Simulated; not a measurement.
# Ag2Se4Al2, a composed functional: a self-consistent calculation at fixed positions

Program: an electronic-structure code (development build), plane waves with its own PAW datasets. The cell is strained, with displaced atoms. It was generated, and needn't be a real material. It carries a charge of -2 e.

## Input

Lengths are in Å, energies in eV and positions fractional. Keys for the starting density, mixing and convergence are left out.

```yaml
crystal:
  lattice:
    - [-0.109956, 5.843873, 0.070544]
    - [5.984277, -0.109956, 0.120215]
    - [2.828673, 2.803297, -5.321555]
  atoms:
    - { symbol: Ag, position: [0.015968, 0.023342, 0.003264] }
    - { symbol: Ag, position: [0.722333, 0.237247, 0.531042] }
    - { symbol: Se, position: [0.369545, 0.397332, 0.750204] }
    - { symbol: Se, position: [0.618211, 0.141246, 0.226032] }
    - { symbol: Se, position: [0.88841, 0.831598, 0.759436] }
    - { symbol: Se, position: [0.131482, 0.651335, 0.246432] }
    - { symbol: Al, position: [0.523559, 0.529451, 0.982086] }
    - { symbol: Al, position: [0.217275, 0.713643, 0.528185] }
kpoints:
  mp_grid: { grid: [2, 2, 2], shift: [0, 0, 0] }
magnetization:
  spin_polarized: false
scf:
  occupations: { method: fermi_dirac }
hamiltonian:
  pseudopotentials: { kind: paw }
  xc: { exchange: pbesol, correlation: pbesol, exx: { coeff: 0.275 } }
total_charge: -2
basis:
  ecutwfc: 420
```

## Result

The hybrid ran on the mesh above. Its free energy and density were then corrected to a 4×4×4 mesh, by adding the change that a PBEsol run showed between the two meshes.

- Free energy: -37894.8233 eV per cell, -4736.8529 eV per atom (its zero depends on the PAW datasets)
- Valence electrons: 110
- k-points at the start of the run: 8
- Spin: not polarised

Electrons near each atom are the smooth valence density's integral over a sphere (radii in Å: Ag 1.40, Se 1.40, Al 1.40). The spheres may overlap, only waves up to 11 Å⁻¹ are summed, and the values aren't ionic charges.

| Atom | Electrons |
|---|---|
| Ag 1 | 18.39 |
| Ag 2 | 18.21 |
| Se 3 | 15.43 |
| Se 4 | 15.24 |
| Se 5 | 15.41 |
| Se 6 | 15.33 |
| Al 7 | 2.40 |
| Al 8 | 2.51 |

Long-wave Fourier components of the smooth valence density, as the integral over the cell of the density times exp(-iG·r), in electrons:

| h k l | d, Å | Re | Im |
|---|---|---|---|
| 0 0 1 | 5.412 | 3.58 | 3.46 |
| 0 1 0 | 5.325 | 12.0 | -12.6 |
| 1 0 0 | 5.194 | 12.4 | 11.1 |
| 0 1 1 | 5.145 | 14.9 | 6.44 |
| 1 0 1 | 5.087 | 13.7 | -13.0 |
| 1 -1 0 | 4.258 | -0.80 | -6.47 |
| 1 1 1 | 4.100 | -0.55 | -6.92 |
| 1 -1 1 | 3.365 | 26.2 | 43.9 |
| 1 1 0 | 3.342 | 29.8 | 46.2 |
| 1 -1 -1 | 3.329 | 27.6 | -40.8 |
| 1 1 2 | 3.199 | 27.4 | -50.5 |
| 0 1 -1 | 3.146 | 12.9 | 14.0 |
| 1 0 -1 | 3.104 | 16.1 | -12.6 |
| 1 0 2 | 3.036 | 15.3 | 15.2 |

This state isn't known to be the ground state.
